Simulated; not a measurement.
# Rh2Ge2Mo, a composed functional +U: a self-consistent calculation at fixed positions

Program: an electronic-structure code (development build), plane waves with its own PAW datasets. The cell is a known structure type with other elements put in, at an estimated volume. It was generated, and needn't be a real material.

## Input

Lengths are in Å, energies in eV and positions fractional. Keys for the starting density, mixing and convergence are left out.

```yaml
crystal:
  lattice:
    - [0.0, 3.917551, 0.0]
    - [3.917551, 0.0, 0.0]
    - [1.958776, 1.958776, -4.92305]
  atoms:
    - { symbol: Rh, position: [0.75, 0.25, 0.5] }
    - { symbol: Rh, position: [0.25, 0.75, 0.5] }
    - { symbol: Ge, position: [0.375, 0.375, 0.25] }
    - { symbol: Ge, position: [0.625, 0.625, 0.75] }
    - { symbol: Mo, position: [0.0, 0.0, 0.0] }
kpoints:
  mp_grid: { grid: [5, 5, 4], shift: [0.5, 0.5, 0.0] }
magnetization:
  spin_polarized: false
scf:
  occupations: { method: gaussian, width: 0.0136 }
  lower_state_search: "off"
hamiltonian:
  pseudopotentials: { kind: paw }
  xc: { exchange: { rpw86: 0.16, b88: 0.84 }, correlation: lyp }
  hubbard:
    projectors: all-electron-ortho-atomic
    sites: [{ species: Mo, l: d, u_eff: 2.46 }]
basis:
  ecutwfc: 420
```

## Result

- Free energy: -26428.4177 eV per cell, -5285.6835 eV per atom (its zero depends on the PAW datasets)
- Energy extrapolated to zero smearing: -26428.4175 eV per cell
- Valence electrons: 76
- k-points at the start of the run: 33
- Spin: not polarised

Electrons near each atom are the smooth valence density's integral over a sphere (radii in Å: Rh 1.40, Ge 1.40, Mo 1.40). The spheres may overlap, only waves up to 11 Å⁻¹ are summed, and the values aren't ionic charges.

| Atom | Electrons |
|---|---|
| Rh 1 | 16.80 |
| Rh 2 | 16.80 |
| Ge 3 | 13.82 |
| Ge 4 | 13.82 |
| Mo 5 | 12.34 |

Eigenvalues of the Hubbard occupation matrices (for one spin):

- Mo 5 4d: 0.35 0.36 0.44 0.67 0.84

Long-wave Fourier components of the smooth valence density, as its integral over the cell times exp(-iG·r), in electrons:

| h k l | d, Å | Re | Im |
|---|---|---|---|
| 0 0 1 | 4.923 | -17.4 | 0.00 |
| 0 1 0 | 3.640 | -5.94 | 0.00 |
| 0 1 1 | 3.640 | -5.94 | 0.00 |
| 1 0 0 | 3.640 | -5.94 | 0.00 |
| 1 0 1 | 3.640 | -5.94 | 0.00 |
| 1 -1 0 | 2.770 | 5.51 | 0.00 |
| 1 1 1 | 2.770 | 5.50 | 0.00 |
| 0 1 2 | 2.516 | 18.5 | 0.00 |
| 0 1 -1 | 2.516 | 18.5 | 0.00 |
| 1 0 2 | 2.516 | 18.5 | 0.00 |
| 1 0 -1 | 2.516 | 18.5 | 0.00 |
| 0 0 2 | 2.462 | 6.59 | 0.00 |
| 1 -1 1 | 2.414 | 23.2 | 0.00 |
| 1 -1 -1 | 2.414 | 23.2 | 0.00 |

This state isn't known to be the ground state.
